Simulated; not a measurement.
# C2Cl4, a composed functional: a self-consistent calculation at fixed positions

Program: an electronic-structure code (development build), plane waves with its own PAW datasets. The system is an isolated atom, molecule or cluster in a periodic box.

## Input

Lengths are in Å, energies in eV and positions fractional. Keys for the starting density, mixing and convergence are left out.

```yaml
crystal:
  lattice:
    - [12.679279, 0.0, 0.0]
    - [0.0, 13.159108, 0.0]
    - [0.0, 0.0, 12.350248]
  atoms:
    - { symbol: C, position: [0.519855577, 0.550921597, 0.45903558], spin: -1.0 }
    - { symbol: C, position: [0.507667043, 0.448966514, 0.397912926], spin: 1.0 }
    - { symbol: Cl, position: [0.418002798, 0.638016952, 0.420641195] }
    - { symbol: Cl, position: [0.514252284, 0.528459268, 0.602087074] }
    - { symbol: Cl, position: [0.388104957, 0.391044529, 0.427121215] }
    - { symbol: Cl, position: [0.611895043, 0.361983048, 0.42822276] }
kpoints:
  mp_grid: { grid: [1, 1, 1], shift: [0, 0, 0] }
magnetization:
  spin_polarized: true
scf:
  occupations: { method: fermi_dirac }
hamiltonian:
  pseudopotentials: { kind: paw }
  xc:
    exchange: pbe
    correlation: pbe
    exx: { coeff: 0.34, omega: 0.279 }
basis:
  ecutwfc: 420
```

## Result

- Free energy: -4820.3461 eV per cell, -803.3910 eV per atom (its zero depends on the PAW datasets)
- Energy extrapolated to zero smearing: -4820.3461 eV per cell
- Valence electrons: 36
- k-points at the start of the run: 1
- Spin: collinear
- Total spin moment of the cell: about 0.0 μB

Electrons near each atom are the smooth valence density's integral over a sphere (radii in Å: C 1.06, Cl 1.28). The spheres may overlap, only waves up to 11 Å⁻¹ are summed, and the values aren't ionic charges. The spin moments are the program's own, from other spheres that don't overlap.

| Atom | Electrons | Spin moment, μB |
|---|---|---|
| C 1 | 3.93 | -0.35 |
| C 2 | 4.02 | 0.35 |
| Cl 3 | 6.30 | -0.04 |
| Cl 4 | 6.30 | -0.02 |
| Cl 5 | 6.37 | 0.02 |
| Cl 6 | 6.31 | 0.04 |

Long-wave Fourier components of the smooth valence density, as its integral over the cell times exp(-iG·r), in electrons:

| h k l | d, Å | Re | Im |
|---|---|---|---|
| 0 1 0 | 13.159 | -27.9 | -3.06 |
| 1 0 0 | 12.679 | -30.5 | -2.04 |
| 0 0 1 | 12.350 | -30.1 | -8.34 |
| 1 1 0 | 9.130 | 26.8 | 2.89 |
| 1 -1 0 | 9.130 | 21.2 | -0.05 |
| 0 1 1 | 9.005 | 20.5 | 7.86 |
| 0 1 -1 | 9.005 | 25.9 | -2.57 |
| 1 0 1 | 8.847 | 23.7 | 8.00 |
| 1 0 -1 | 8.847 | 27.1 | -4.58 |
| 1 1 1 | 7.342 | -19.0 | -7.70 |
| 1 1 -1 | 7.342 | -25.6 | 2.75 |
| 1 -1 1 | 7.342 | -18.2 | -2.42 |
| 1 -1 -1 | 7.342 | -16.9 | 2.54 |
| 0 2 0 | 6.580 | 10.4 | 3.79 |

This state isn't known to be the ground state.
